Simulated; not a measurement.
# Os4Ba, a composed functional: a self-consistent calculation at fixed positions

Program: an electronic-structure code (development build), plane waves with its own PAW datasets. The cell is a known structure type with other elements put in, at an estimated volume. It was generated, and needn't be a real material.

## Input

Lengths are in Å, energies in eV and positions fractional. Keys for the starting density, mixing and convergence are left out.

```yaml
crystal:
  lattice:
    - [0.0, 4.30440507, 0.0]
    - [4.30440507, 0.0, 0.0]
    - [2.15220204, 2.15220204, -5.10204153]
  atoms:
    - { symbol: Os, position: [0.75, 0.25, 0.5] }
    - { symbol: Os, position: [0.25, 0.75, 0.5] }
    - { symbol: Os, position: [0.377, 0.377, 0.246] }
    - { symbol: Os, position: [0.623, 0.623, 0.754] }
    - { symbol: Ba, position: [0.0, 0.0, 0.0] }
kpoints:
  mp_grid: { grid: [5, 5, 4], shift: [0.5, 0.5, 0.5] }
magnetization:
  spin_polarized: false
scf:
  occupations: { method: fermi_dirac }
  lower_state_search: "off"
hamiltonian:
  pseudopotentials: { kind: paw }
  xc: { exchange: { rpbe: 0.54, b88: 0.46 }, correlation: lda }
basis:
  ecutwfc: 420
```

## Result

- Free energy: -52018.2878 eV per cell, -10403.6576 eV per atom (its zero depends on the PAW datasets)
- Energy extrapolated to zero smearing: -52018.1980 eV per cell
- Valence electrons: 74
- k-points at the start of the run: 30
- Spin: not polarised

Electrons near each atom are the smooth valence density's integral over a sphere (radii in Å: Os 1.40, Ba 1.40). The spheres may overlap, only waves up to 11 Å⁻¹ are summed, and the values aren't ionic charges.

| Atom | Electrons |
|---|---|
| Os 1 | 15.10 |
| Os 2 | 15.10 |
| Os 3 | 15.24 |
| Os 4 | 15.24 |
| Ba 5 | 7.60 |

Long-wave Fourier components of the smooth valence density, as its integral over the cell times exp(-iG·r), in electrons:

| h k l | d, Å | Re | Im |
|---|---|---|---|
| 0 0 1 | 5.102 | -18.6 | 0.00 |
| 0 1 0 | 3.966 | -11.1 | 0.00 |
| 0 1 1 | 3.966 | -11.1 | 0.00 |
| 1 0 0 | 3.966 | -11.1 | 0.00 |
| 1 0 1 | 3.966 | -11.1 | 0.00 |
| 1 1 1 | 3.044 | 3.52 | 0.00 |
| 1 -1 0 | 3.044 | 3.52 | 0.00 |
| 0 1 2 | 2.669 | 13.6 | 0.00 |
| 0 1 -1 | 2.669 | 13.6 | 0.00 |
| 1 0 2 | 2.669 | 13.6 | 0.00 |
| 1 0 -1 | 2.669 | 13.6 | 0.00 |
| 1 1 2 | 2.614 | 18.5 | 0.00 |
| 1 -1 1 | 2.614 | 18.5 | 0.00 |
| 1 -1 -1 | 2.614 | 18.5 | 0.00 |

This state isn't known to be the ground state.
